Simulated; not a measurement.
# Ir4Lu4Sn4, a composed functional: a self-consistent calculation at fixed positions

Program: an electronic-structure code (development build), plane waves with its own PAW datasets. The cell is a known structure type with other elements put in, then strained and with its atoms displaced. It was generated, and needn't be a real material.

## Input

Lengths are in Å, energies in eV and positions fractional. Keys for the starting density, mixing and convergence are left out.

```yaml
crystal:
  lattice:
    - [7.181516, -0.072081, 0.012225]
    - [-0.044822, 4.59896, -0.071464]
    - [0.013672, -0.128529, 8.054553]
  atoms:
    - { symbol: Ir, position: [0.370425, 0.227555, 0.438561] }
    - { symbol: Ir, position: [0.17853, 0.726053, 0.932581] }
    - { symbol: Ir, position: [0.795899, 0.30323, 0.068928] }
    - { symbol: Ir, position: [0.658116, 0.725078, 0.551421] }
    - { symbol: Lu, position: [0.96674, 0.221002, 0.666107] }
    - { symbol: Lu, position: [0.497757, 0.738271, 0.190903] }
    - { symbol: Lu, position: [0.502624, 0.195441, 0.79259] }
    - { symbol: Lu, position: [0.008883, 0.775565, 0.282944] }
    - { symbol: Sn, position: [0.200721, 0.239025, 0.144078] }
    - { symbol: Sn, position: [0.26554, 0.750231, 0.625657] }
    - { symbol: Sn, position: [0.689441, 0.256865, 0.367412] }
    - { symbol: Sn, position: [0.810472, 0.694992, 0.857996] }
kpoints:
  mp_grid: { grid: [3, 4, 3], shift: [0.5, 0.5, 0.0] }
magnetization:
  spin_polarized: false
scf:
  occupations: { method: fermi_dirac, width: 0.0207 }
  lower_state_search: "off"
hamiltonian:
  pseudopotentials: { kind: paw }
  xc: { exchange: r2scan, correlation: pbesol }
basis:
  ecutwfc: 500
```

## Result

- Free energy: -131066.5987 eV per cell, -10922.2166 eV per atom (its zero depends on the PAW datasets)
- Energy extrapolated to zero smearing: -131066.5944 eV per cell
- Valence electrons: 224
- k-points at the start of the run: 18
- Spin: not polarised

Electrons near each atom are the smooth valence density's integral over a sphere (radii in Å: Ir 1.40, Lu 1.40, Sn 1.40). The spheres may overlap, only waves up to 11 Å⁻¹ are summed, and the values aren't ionic charges.

| Atom | Electrons |
|---|---|
| Ir 1 | 16.10 |
| Ir 2 | 15.94 |
| Ir 3 | 16.02 |
| Ir 4 | 15.94 |
| Lu 5 | 22.77 |
| Lu 6 | 22.80 |
| Lu 7 | 22.75 |
| Lu 8 | 22.81 |
| Sn 9 | 12.43 |
| Sn 10 | 12.46 |
| Sn 11 | 12.78 |
| Sn 12 | 12.52 |

Long-wave Fourier components of the smooth valence density, as its integral over the cell times exp(-iG·r), in electrons:

| h k l | d, Å | Re | Im |
|---|---|---|---|
| 0 0 1 | 8.052 | -4.42 | -3.47 |
| 1 0 0 | 7.180 | -5.93 | 5.02 |
| 1 0 1 | 5.367 | 2.47 | -0.79 |
| 1 0 -1 | 5.351 | 8.95 | -3.73 |
| 0 1 0 | 4.597 | 2.47 | 1.23 |
| 0 1 -1 | 4.047 | -31.4 | 3.12 |
| 0 0 2 | 4.026 | -29.4 | -11.5 |
| 0 1 1 | 3.939 | 15.6 | 12.2 |
| 1 -1 0 | 3.906 | -11.2 | -15.0 |
| 1 1 0 | 3.837 | 8.15 | -2.32 |
| 2 0 0 | 3.590 | 20.4 | 0.03 |
| 1 -1 1 | 3.554 | -17.5 | -14.5 |
| 1 0 2 | 3.516 | -5.91 | -7.19 |
| 1 0 -2 | 3.507 | 0.83 | 8.17 |

This state isn't known to be the ground state.
